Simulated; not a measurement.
# Yb2Te6La2, r2SCAN: a self-consistent calculation at fixed positions

Program: an electronic-structure code (development build), plane waves with its own PAW datasets. The cell is a known structure type with other elements put in, then strained and with its atoms displaced. It was generated, and needn't be a real material.

## Input

Lengths are in Å, energies in eV and positions fractional. Keys for the starting density, mixing and convergence are left out.

```yaml
crystal:
  lattice:
    - [4.292558, 0.000896, 0.012218]
    - [2.144836, -6.859444, 0.010806]
    - [-0.029624, 0.007075, -10.363687]
  atoms:
    - { symbol: Yb, position: [0.98201, 0.998467, 0.001398], spin: 1.0 }
    - { symbol: Yb, position: [0.971024, 0.021862, 0.502437], spin: 1.0 }
    - { symbol: Te, position: [0.331608, 0.26537, 0.937894] }
    - { symbol: Te, position: [0.618072, 0.729741, 0.453131] }
    - { symbol: Te, position: [0.637662, 0.720429, 0.058654] }
    - { symbol: Te, position: [0.355081, 0.312146, 0.562084] }
    - { symbol: Te, position: [0.038667, 0.841852, 0.747275] }
    - { symbol: Te, position: [0.9226, 0.16734, 0.248093] }
    - { symbol: La, position: [0.733405, 0.499237, 0.76236] }
    - { symbol: La, position: [0.249259, 0.495844, 0.245352] }
kpoints:
  mp_grid: { grid: [5, 3, 2], shift: [0.5, 0.0, 0.0] }
magnetization:
  spin_polarized: true
scf:
  occupations: { method: methfessel_paxton, width: 0.1916 }
hamiltonian:
  pseudopotentials: { kind: paw }
  xc: r2scan
basis:
  ecutwfc: 500
```

## Result

- Free energy: -82125.6328 eV per cell, -8212.5633 eV per atom (its zero depends on the PAW datasets)
- Energy extrapolated to zero smearing: -82125.6305 eV per cell
- Valence electrons: 166
- k-points at the start of the run: 16
- Spin: collinear
- Total spin moment of the cell: about 1.3 μB

Electrons near each atom are the smooth valence density's integral over a sphere (radii in Å: Yb 1.40, Te 1.40, La 1.40). The spheres may overlap, only waves up to 11 Å⁻¹ are summed, and the values aren't ionic charges. The spin moments are the program's own, from other spheres that don't overlap.

| Atom | Electrons | Spin moment, μB |
|---|---|---|
| Yb 1 | 22.14 | 0.53 |
| Yb 2 | 22.08 | 0.52 |
| Te 3 | 14.30 | 0.02 |
| Te 4 | 14.22 | 0.03 |
| Te 5 | 14.29 | 0.02 |
| Te 6 | 14.26 | 0.02 |
| Te 7 | 14.32 | 0.03 |
| Te 8 | 14.36 | 0.02 |
| La 9 | 8.16 | 0.01 |
| La 10 | 8.13 | 0.01 |

Long-wave Fourier components of the smooth valence density, as its integral over the cell times exp(-iG·r), in electrons:

| h k l | d, Å | Re | Im |
|---|---|---|---|
| 0 0 1 | 10.364 | 0.61 | 1.81 |
| 0 1 0 | 6.860 | 29.8 | -2.68 |
| 0 1 -1 | 5.724 | 6.92 | 1.65 |
| 0 1 1 | 5.717 | -2.53 | 1.15 |
| 0 0 2 | 5.182 | 39.4 | -2.57 |
| 0 1 -2 | 4.138 | 28.8 | -0.81 |
| 0 1 2 | 4.132 | 32.6 | 1.51 |
| 1 0 0 | 4.097 | 29.4 | 5.61 |
| 1 1 0 | 4.096 | 27.1 | 3.09 |
| 1 1 -1 | 3.817 | 11.0 | 0.09 |
| 1 0 -1 | 3.817 | -6.96 | -1.84 |
| 1 0 1 | 3.804 | 12.0 | -0.20 |
| 1 1 1 | 3.802 | -18.7 | -3.11 |
| 0 0 3 | 3.454 | -3.34 | 2.31 |

This state isn't known to be the ground state.
